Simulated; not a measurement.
# Na2Au2O3, PBE: a self-consistent calculation at fixed positions

Program: an electronic-structure code (development build), plane waves with its own PAW datasets. The cell is a crystal's, with a point defect. It was generated, and needn't be a real material.

## Input

Lengths are in Å, energies in eV and positions fractional. Keys for the starting density, mixing and convergence are left out.

```yaml
crystal:
  lattice:
    - [4.010203, 0.017098, 0.002527]
    - [1.980143, -5.778269, -0.037362]
    - [-0.003688, -0.038615, -5.872265]
  atoms:
    - { symbol: Na, position: [0.274758, 0.37761, 0.736869] }
    - { symbol: Na, position: [0.664541, 0.649449, 0.269323] }
    - { symbol: Au, position: [0.965281, 0.046637, 0.759432] }
    - { symbol: Au, position: [0.038094, 0.958241, 0.264032] }
    - { symbol: O, position: [0.103895, 0.744706, 0.98283] }
    - { symbol: O, position: [0.888482, 0.242152, 0.502616] }
    - { symbol: O, position: [0.92288, 0.230836, 0.986692] }
kpoints:
  mp_grid: { grid: [5, 3, 3], shift: [0.5, 0.5, 0.5] }
magnetization:
  spin_polarized: false
scf:
  occupations: { method: fermi_dirac, width: 0.0991 }
  lower_state_search: "off"
hamiltonian:
  pseudopotentials: { kind: paw }
  xc: pbe
total_charge: 2
basis:
  ecutwfc: 420
```

## Result

- Free energy: -30977.9131 eV per cell, -4425.4162 eV per atom (its zero depends on the PAW datasets)
- Energy extrapolated to zero smearing: -30977.7929 eV per cell
- Valence electrons: 72
- k-points at the start of the run: 23
- Spin: not polarised

Electrons near each atom are the smooth valence density's integral over a sphere (radii in Å: Na 1.40, Au 1.40, O 0.95). The spheres may overlap, only waves up to 11 Å⁻¹ are summed, and the values aren't ionic charges.

| Atom | Electrons |
|---|---|
| Na 1 | 8.23 |
| Na 2 | 8.21 |
| Au 3 | 18.38 |
| Au 4 | 17.61 |
| O 5 | 5.39 |
| O 6 | 5.51 |
| O 7 | 5.61 |

Long-wave Fourier components of the smooth valence density, as its integral over the cell times exp(-iG·r), in electrons:

| h k l | d, Å | Re | Im |
|---|---|---|---|
| 0 0 1 | 5.872 | 3.48 | 1.09 |
| 0 1 0 | 5.786 | 21.6 | -5.07 |
| 0 1 1 | 4.149 | 19.5 | 3.22 |
| 0 1 -1 | 4.094 | -18.1 | 5.44 |
| 1 0 0 | 3.799 | 33.6 | 1.18 |
| 1 1 0 | 3.779 | 29.0 | -5.05 |
| 1 0 -1 | 3.198 | -2.88 | -6.46 |
| 1 1 1 | 3.183 | -8.22 | 2.69 |
| 1 0 1 | 3.182 | 11.3 | -0.13 |
| 1 1 -1 | 3.173 | 12.9 | 4.38 |
| 0 0 2 | 2.936 | -22.7 | 5.44 |
| 0 2 0 | 2.893 | 4.51 | -1.88 |
| 1 -1 0 | 2.792 | 23.8 | 7.23 |
| 1 2 0 | 2.768 | 23.5 | -3.92 |

This state isn't known to be the ground state.
